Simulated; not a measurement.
# Cu2Ga2Se4, PBE: a self-consistent calculation at fixed positions

Program: an electronic-structure code (development build), plane waves with its own PAW datasets. The cell is strained, with displaced atoms. It was generated, and needn't be a real material.

## Input

Lengths are in Å, energies in eV and positions fractional. Keys for the starting density, mixing and convergence are left out.

```yaml
crystal:
  lattice:
    - [-0.022988, 5.415972, -0.027447]
    - [5.531699, -0.022988, -0.001415]
    - [2.755744, 2.723421, -5.448553]
  atoms:
    - { symbol: Cu, position: [0.998602, 0.062379, 0.939561] }
    - { symbol: Cu, position: [0.751329, 0.233378, 0.51258] }
    - { symbol: Ga, position: [0.541105, 0.469038, 0.995811] }
    - { symbol: Ga, position: [0.303254, 0.767312, 0.464757] }
    - { symbol: Se, position: [0.368636, 0.30893, 0.751515] }
    - { symbol: Se, position: [0.66144, 0.127735, 0.256501] }
    - { symbol: Se, position: [0.876971, 0.861954, 0.760194] }
    - { symbol: Se, position: [0.076944, 0.603806, 0.29869] }
kpoints:
  mp_grid: { grid: [4, 4, 4], shift: [0.0, 0.5, 0.0] }
magnetization:
  spin_polarized: false
scf:
  occupations: { method: fermi_dirac }
  lower_state_search: "off"
hamiltonian:
  pseudopotentials: { kind: paw }
  xc: pbe
basis:
  ecutwfc: 420
```

## Result

- Free energy: -42693.8104 eV per cell, -5336.7263 eV per atom (its zero depends on the PAW datasets)
- Energy extrapolated to zero smearing: -42693.8093 eV per cell
- Valence electrons: 128
- k-points at the start of the run: 32
- Spin: not polarised

Electrons near each atom are the smooth valence density's integral over a sphere (radii in Å: Cu 1.40, Ga 1.40, Se 1.40). The spheres may overlap, only waves up to 11 Å⁻¹ are summed, and the values aren't ionic charges.

| Atom | Electrons |
|---|---|
| Cu 1 | 19.32 |
| Cu 2 | 19.20 |
| Ga 3 | 12.11 |
| Ga 4 | 12.20 |
| Se 5 | 15.64 |
| Se 6 | 15.42 |
| Se 7 | 15.36 |
| Se 8 | 15.17 |

Long-wave Fourier components of the smooth valence density, as its integral over the cell times exp(-iG·r), in electrons:

| h k l | d, Å | Re | Im |
|---|---|---|---|
| 0 0 1 | 5.434 | -4.67 | 6.27 |
| 0 1 1 | 4.931 | 11.0 | 6.70 |
| 0 1 0 | 4.929 | 10.4 | -18.4 |
| 1 0 1 | 4.867 | 7.96 | 1.01 |
| 1 0 0 | 4.828 | 8.32 | 14.2 |
| 1 -1 0 | 3.886 | -2.41 | 0.66 |
| 1 1 1 | 3.854 | 0.87 | -5.87 |
| 1 -1 1 | 3.171 | 53.4 | 47.4 |
| 1 1 2 | 3.155 | 45.8 | -38.7 |
| 1 -1 -1 | 3.151 | 45.2 | -51.2 |
| 1 1 0 | 3.132 | 38.4 | 33.7 |
| 0 1 2 | 3.031 | -6.48 | -2.25 |
| 0 1 -1 | 3.030 | -1.63 | -10.9 |
| 1 0 2 | 3.025 | 3.91 | 18.8 |

This state isn't known to be the ground state.
